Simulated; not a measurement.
# Ir2Cu4O6, PBE: a self-consistent calculation at fixed positions

Program: an electronic-structure code (development build), plane waves with its own PAW datasets. The cell is a known structure type with other elements put in, then strained and with its atoms displaced. It was generated, and needn't be a real material.

## Input

Lengths are in Å, energies in eV and positions fractional. Keys for the starting density, mixing and convergence are left out.

```yaml
crystal:
  lattice:
    - [9.664598, -0.033302, -0.072379]
    - [-0.014088, 4.093681, 0.03581]
    - [-0.024602, 0.028773, 3.274287]
  atoms:
    - { symbol: Ir, position: [0.246886, 0.22431, 0.339925] }
    - { symbol: Ir, position: [0.752509, 0.737316, 0.624595] }
    - { symbol: Cu, position: [0.112341, 0.800213, 0.823309] }
    - { symbol: Cu, position: [0.422553, 0.749495, 0.849747] }
    - { symbol: Cu, position: [0.613353, 0.262848, 0.212068] }
    - { symbol: Cu, position: [0.911249, 0.280218, 0.118596] }
    - { symbol: O, position: [0.229167, 0.743874, 0.464485] }
    - { symbol: O, position: [0.736281, 0.241725, 0.576783] }
    - { symbol: O, position: [0.086485, 0.231266, 0.808537] }
    - { symbol: O, position: [0.387953, 0.213019, 0.908328] }
    - { symbol: O, position: [0.572395, 0.748418, 0.19579] }
    - { symbol: O, position: [0.916844, 0.725206, 0.103269] }
kpoints:
  mp_grid: { grid: [2, 5, 6], shift: [0.0, 0.0, 0.0] }
magnetization:
  spin_polarized: false
scf:
  occupations: { method: fermi_dirac }
  lower_state_search: "off"
hamiltonian:
  pseudopotentials: { kind: paw }
  xc: pbe
basis:
  ecutwfc: 420
```

## Result

- Free energy: -53760.1569 eV per cell, -4480.0131 eV per atom (its zero depends on the PAW datasets)
- Energy extrapolated to zero smearing: -53760.0225 eV per cell
- Valence electrons: 146
- k-points at the start of the run: 32
- Spin: not polarised

Electrons near each atom are the smooth valence density's integral over a sphere (radii in Å: Ir 1.40, Cu 1.40, O 0.95). The spheres may overlap, only waves up to 11 Å⁻¹ are summed, and the values aren't ionic charges.

| Atom | Electrons |
|---|---|
| Ir 1 | 16.09 |
| Ir 2 | 15.86 |
| Cu 3 | 19.89 |
| Cu 4 | 18.90 |
| Cu 5 | 19.35 |
| Cu 6 | 18.86 |
| O 7 | 5.81 |
| O 8 | 5.81 |
| O 9 | 5.67 |
| O 10 | 5.64 |
| O 11 | 5.64 |
| O 12 | 5.60 |

Long-wave Fourier components of the smooth valence density, as the integral over the cell of the density times exp(-iG·r), in electrons:

| h k l | d, Å | Re | Im |
|---|---|---|---|
| 1 0 0 | 9.664 | 0.61 | -0.06 |
| 2 0 0 | 4.832 | -6.01 | -5.68 |
| 0 1 0 | 4.093 | 2.60 | -0.17 |
| 1 -1 0 | 3.778 | -10.5 | -5.87 |
| 1 1 0 | 3.760 | 12.9 | -13.0 |
| 0 0 1 | 3.274 | 19.0 | 0.11 |
| 3 0 0 | 3.221 | -3.45 | 0.23 |
| 2 -1 0 | 3.134 | -1.43 | -10.2 |
| 1 0 -1 | 3.115 | -13.2 | -7.15 |
| 2 1 0 | 3.113 | -1.69 | -1.83 |
| 1 0 1 | 3.087 | 20.6 | 2.17 |
| 2 0 -1 | 2.729 | 34.8 | 11.1 |
| 2 0 1 | 2.692 | 30.4 | 12.9 |
| 0 1 1 | 2.579 | -43.0 | 4.97 |

This state isn't known to be the ground state.
